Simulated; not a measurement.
# S4Pt6Ga4, a composed functional: a self-consistent calculation at fixed positions

Program: an electronic-structure code (development build), plane waves with its own PAW datasets. The cell is a known structure type with other elements put in, at an estimated volume. It was generated, and needn't be a real material.

## Input

Lengths are in Å, energies in eV and positions fractional. Keys for the starting density, mixing and convergence are left out.

```yaml
crystal:
  lattice:
    - [6.565459, 0.0, 0.0]
    - [0.0, 8.976523, 0.0]
    - [0.0, 0.0, 4.170009]
  atoms:
    - { symbol: S, position: [0.391, 0.16984, 0.0] }
    - { symbol: S, position: [0.609, 0.83016, 0.0] }
    - { symbol: S, position: [0.891, 0.33016, 0.0] }
    - { symbol: S, position: [0.109, 0.66984, 0.0] }
    - { symbol: Pt, position: [0.19141, 0.41333, 0.5] }
    - { symbol: Pt, position: [0.80859, 0.58667, 0.5] }
    - { symbol: Pt, position: [0.69141, 0.08667, 0.5] }
    - { symbol: Pt, position: [0.30859, 0.91333, 0.5] }
    - { symbol: Pt, position: [0.0, 0.0, 0.0] }
    - { symbol: Pt, position: [0.5, 0.5, 0.0] }
    - { symbol: Ga, position: [0.0753, 0.1501, 0.5] }
    - { symbol: Ga, position: [0.9247, 0.8499, 0.5] }
    - { symbol: Ga, position: [0.5753, 0.3499, 0.5] }
    - { symbol: Ga, position: [0.4247, 0.6501, 0.5] }
kpoints:
  mp_grid: { grid: [3, 2, 4], shift: [0.0, 0.0, 0.0] }
magnetization:
  spin_polarized: false
scf:
  occupations: { method: fermi_dirac }
  lower_state_search: "off"
hamiltonian:
  pseudopotentials: { kind: paw }
  xc: { exchange: { b88: 0.54, slater: 0.46 }, correlation: pbesol }
basis:
  ecutwfc: 420
```

## Result

- Free energy: -92848.3941 eV per cell, -6632.0281 eV per atom (its zero depends on the PAW datasets)
- Energy extrapolated to zero smearing: -92848.2363 eV per cell
- Valence electrons: 184
- k-points at the start of the run: 12
- Spin: not polarised

Electrons near each atom are the smooth valence density's integral over a sphere (radii in Å: S 1.32, Pt 1.40, Ga 1.40). The spheres may overlap, only waves up to 11 Å⁻¹ are summed, and the values aren't ionic charges.

| Atom | Electrons |
|---|---|
| S 1 | 4.94 |
| S 2 | 4.94 |
| S 3 | 4.94 |
| S 4 | 4.94 |
| Pt 5 | 16.87 |
| Pt 6 | 16.87 |
| Pt 7 | 16.87 |
| Pt 8 | 16.87 |
| Pt 9 | 17.01 |
| Pt 10 | 17.01 |
| Ga 11 | 12.26 |
| Ga 12 | 12.26 |
| Ga 13 | 12.26 |
| Ga 14 | 12.26 |

Long-wave Fourier components of the smooth valence density, as its integral over the cell times exp(-iG·r), in electrons:

| h k l | d, Å | Re | Im |
|---|---|---|---|
| 1 1 0 | 5.299 | 28.4 | 0.00 |
| 1 -1 0 | 5.299 | 28.4 | 0.00 |
| 0 2 0 | 4.488 | 32.5 | 0.00 |
| 0 0 1 | 4.170 | -53.8 | 0.00 |
| 1 2 0 | 3.705 | 17.9 | 0.00 |
| 1 -2 0 | 3.705 | -17.9 | 0.00 |
| 2 0 0 | 3.283 | 12.9 | 0.00 |
| 1 1 1 | 3.277 | 13.6 | 0.00 |
| 1 1 -1 | 3.277 | 13.6 | 0.00 |
| 1 -1 1 | 3.277 | 13.6 | 0.00 |
| 1 -1 -1 | 3.277 | 13.6 | 0.00 |
| 2 1 0 | 3.083 | -30.4 | 0.00 |
| 2 -1 0 | 3.083 | 30.4 | 0.00 |
| 0 2 1 | 3.055 | 7.42 | 0.00 |

This state isn't known to be the ground state.
